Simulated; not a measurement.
# Hg4La2, PBE: a self-consistent calculation at fixed positions

Program: an electronic-structure code (development build), plane waves with its own PAW datasets. The cell is a crystal's, with a point defect. It was generated, and needn't be a real material.

## Input

Lengths are in Å, energies in eV and positions fractional. Keys for the starting density, mixing and convergence are left out.

```yaml
crystal:
  lattice:
    - [2.384061, 4.337333, 0.031067]
    - [-2.594765, 4.458983, 0.009936]
    - [0.031027, 0.03476, 7.108804]
  atoms:
    - { symbol: Hg, position: [0.993645, 0.034703, 0.002118] }
    - { symbol: La, position: [0.962504, 0.023501, 0.4881] }
    - { symbol: Hg, position: [0.331828, 0.329351, 0.256039] }
    - { symbol: Hg, position: [0.33218, 0.347757, 0.741907] }
    - { symbol: La, position: [0.656016, 0.636599, 0.236226] }
    - { symbol: Hg, position: [0.675798, 0.662039, 0.747155] }
kpoints:
  mp_grid: { grid: [4, 4, 3], shift: [0.0, 0.5, 0.5] }
magnetization:
  spin_polarized: false
scf:
  occupations: { method: fermi_dirac }
  lower_state_search: "off"
hamiltonian:
  pseudopotentials: { kind: paw }
  xc: pbe
basis:
  ecutwfc: 420
```

## Result

- Free energy: -67754.8874 eV per cell, -11292.4812 eV per atom (its zero depends on the PAW datasets)
- Energy extrapolated to zero smearing: -67754.8043 eV per cell
- Valence electrons: 102
- k-points at the start of the run: 24
- Spin: not polarised

Electrons near each atom are the smooth valence density's integral over a sphere (radii in Å: Hg 1.40, La 1.40). The spheres may overlap, only waves up to 11 Å⁻¹ are summed, and the values aren't ionic charges.

| Atom | Electrons |
|---|---|
| Hg 1 | 18.57 |
| La 2 | 8.27 |
| Hg 3 | 18.81 |
| Hg 4 | 18.60 |
| La 5 | 8.40 |
| Hg 6 | 18.62 |

Long-wave Fourier components of the smooth valence density, as its integral over the cell times exp(-iG·r), in electrons:

| h k l | d, Å | Re | Im |
|---|---|---|---|
| 0 0 1 | 7.108 | 8.19 | 8.42 |
| 0 1 0 | 4.422 | -7.40 | -12.9 |
| 1 1 0 | 4.394 | -3.07 | 5.77 |
| 1 0 0 | 4.242 | -4.20 | -5.88 |
| 0 1 -1 | 3.760 | 18.7 | 5.00 |
| 1 1 1 | 3.754 | 15.9 | -9.83 |
| 0 1 1 | 3.750 | 0.12 | -7.23 |
| 1 1 -1 | 3.721 | 3.27 | 0.92 |
| 1 0 1 | 3.663 | 1.41 | -3.59 |
| 1 0 -1 | 3.623 | 18.1 | 4.76 |
| 0 0 2 | 3.554 | -28.2 | -1.43 |
| 1 1 2 | 2.777 | 32.2 | -8.28 |
| 0 1 -2 | 2.774 | 34.6 | 3.08 |
| 0 1 2 | 2.766 | 35.8 | 5.19 |

This state isn't known to be the ground state.
